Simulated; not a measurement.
# ThGe, r2SCAN: a self-consistent calculation at fixed positions

Program: an electronic-structure code (development build), plane waves with its own PAW datasets. The cell is strained, with displaced atoms. It was generated, and needn't be a real material.

## Input

Lengths are in Å, energies in eV and positions fractional. Keys for the starting density, mixing and convergence are left out.

```yaml
crystal:
  lattice:
    - [-0.106624, 3.087559, 3.043733]
    - [3.005399, -0.040793, 2.977903]
    - [2.93689, 2.95322, 0.027716]
  atoms:
    - { symbol: Th, position: [0.525785, 0.482508, 0.491283] }
    - { symbol: Ge, position: [0.00952, 0.030209, 0.962721] }
kpoints:
  mp_grid: { grid: [5, 5, 5], shift: [0.5, 0.5, 0.0] }
magnetization:
  spin_polarized: false
scf:
  occupations: { method: fermi_dirac }
  lower_state_search: "off"
hamiltonian:
  pseudopotentials: { kind: paw }
  xc: r2scan
basis:
  ecutwfc: 500
```

## Result

- Free energy: -17549.1934 eV per cell, -8774.5967 eV per atom (its zero depends on the PAW datasets)
- Energy extrapolated to zero smearing: -17549.1875 eV per cell
- Valence electrons: 26
- k-points at the start of the run: 63
- Spin: not polarised

Electrons near each atom are the smooth valence density's integral over a sphere (radii in Å: Th 1.40, Ge 1.40). The spheres may overlap, only waves up to 11 Å⁻¹ are summed, and the values aren't ionic charges.

| Atom | Electrons |
|---|---|
| Th 1 | 8.48 |
| Ge 2 | 13.27 |

Long-wave Fourier components of the smooth valence density, as its integral over the cell times exp(-iG·r), in electrons:

| h k l | d, Å | Re | Im |
|---|---|---|---|
| 1 0 0 | 3.605 | 5.64 | 0.20 |
| 0 1 0 | 3.502 | 5.51 | -2.58 |
| 1 1 1 | 3.441 | 5.70 | -0.18 |
| 0 0 1 | 3.399 | 5.45 | 2.18 |
| 1 0 1 | 3.036 | 13.5 | 1.33 |
| 0 1 1 | 3.021 | 13.5 | 1.04 |
| 1 1 0 | 2.996 | 13.1 | -2.62 |
| 1 -1 0 | 2.205 | 9.30 | 0.57 |
| 2 1 1 | 2.166 | 9.16 | -0.82 |
| 1 0 -1 | 2.139 | 8.70 | -2.52 |
| 1 2 1 | 2.115 | 8.77 | -1.38 |
| 0 1 -1 | 2.101 | 8.19 | -3.01 |
| 1 1 2 | 2.082 | 8.56 | 1.69 |
| 2 0 1 | 1.875 | 6.04 | 0.99 |

This state isn't known to be the ground state.
